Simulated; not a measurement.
# ClPb3, LDA: a self-consistent calculation at fixed positions

Program: an electronic-structure code (development build), plane waves with its own PAW datasets. The cell is a known structure type with other elements put in, then strained and with its atoms displaced. It was generated, and needn't be a real material.

## Input

Lengths are in Å, energies in eV and positions fractional. Keys for the starting density, mixing and convergence are left out.

```yaml
crystal:
  lattice:
    - [5.173247, 0.083442, -0.038711]
    - [0.083442, 4.851754, -0.019835]
    - [-0.038711, -0.019835, 4.767606]
  atoms:
    - { symbol: Cl, position: [0.981693, 0.994315, 0.99602] }
    - { symbol: Pb, position: [0.04074, 0.500531, 0.604501] }
    - { symbol: Pb, position: [0.504752, 0.954816, 0.450514] }
    - { symbol: Pb, position: [0.527065, 0.417925, 0.971545] }
kpoints:
  mp_grid: { grid: [4, 4, 4], shift: [0.0, 0.5, 0.0] }
magnetization:
  spin_polarized: false
scf:
  occupations: { method: fermi_dirac }
  lower_state_search: "off"
hamiltonian:
  pseudopotentials: { kind: paw }
  xc: lda
basis:
  ecutwfc: 420
```

## Result

- Free energy: -35851.3475 eV per cell, -8962.8369 eV per atom (its zero depends on the PAW datasets)
- Energy extrapolated to zero smearing: -35851.2991 eV per cell
- Valence electrons: 49
- k-points at the start of the run: 32
- Spin: not polarised

Electrons near each atom are the smooth valence density's integral over a sphere (radii in Å: Cl 1.28, Pb 1.40). The spheres may overlap, only waves up to 11 Å⁻¹ are summed, and the values aren't ionic charges.

| Atom | Electrons |
|---|---|
| Cl 1 | 6.11 |
| Pb 2 | 11.93 |
| Pb 3 | 11.92 |
| Pb 4 | 11.98 |

Long-wave Fourier components of the smooth valence density, as its integral over the cell times exp(-iG·r), in electrons:

| h k l | d, Å | Re | Im |
|---|---|---|---|
| 1 0 0 | 5.171 | -5.71 | 0.06 |
| 0 1 0 | 4.850 | -4.33 | -2.04 |
| 0 0 1 | 4.767 | -2.64 | 5.21 |
| 1 1 0 | 3.597 | -4.40 | 3.68 |
| 1 0 -1 | 3.532 | -3.67 | -2.92 |
| 1 -1 0 | 3.480 | -5.54 | -0.36 |
| 1 0 1 | 3.478 | -1.36 | 9.63 |
| 0 1 -1 | 3.413 | -5.49 | 2.62 |
| 0 1 1 | 3.386 | -2.58 | -14.9 |
| 1 1 -1 | 2.895 | 24.1 | 3.97 |
| 1 1 1 | 2.849 | 19.5 | 2.26 |
| 1 -1 -1 | 2.817 | 19.8 | -6.45 |
| 1 -1 1 | 2.804 | 20.3 | -8.49 |
| 2 0 0 | 2.585 | 20.3 | -4.87 |

This state isn't known to be the ground state.
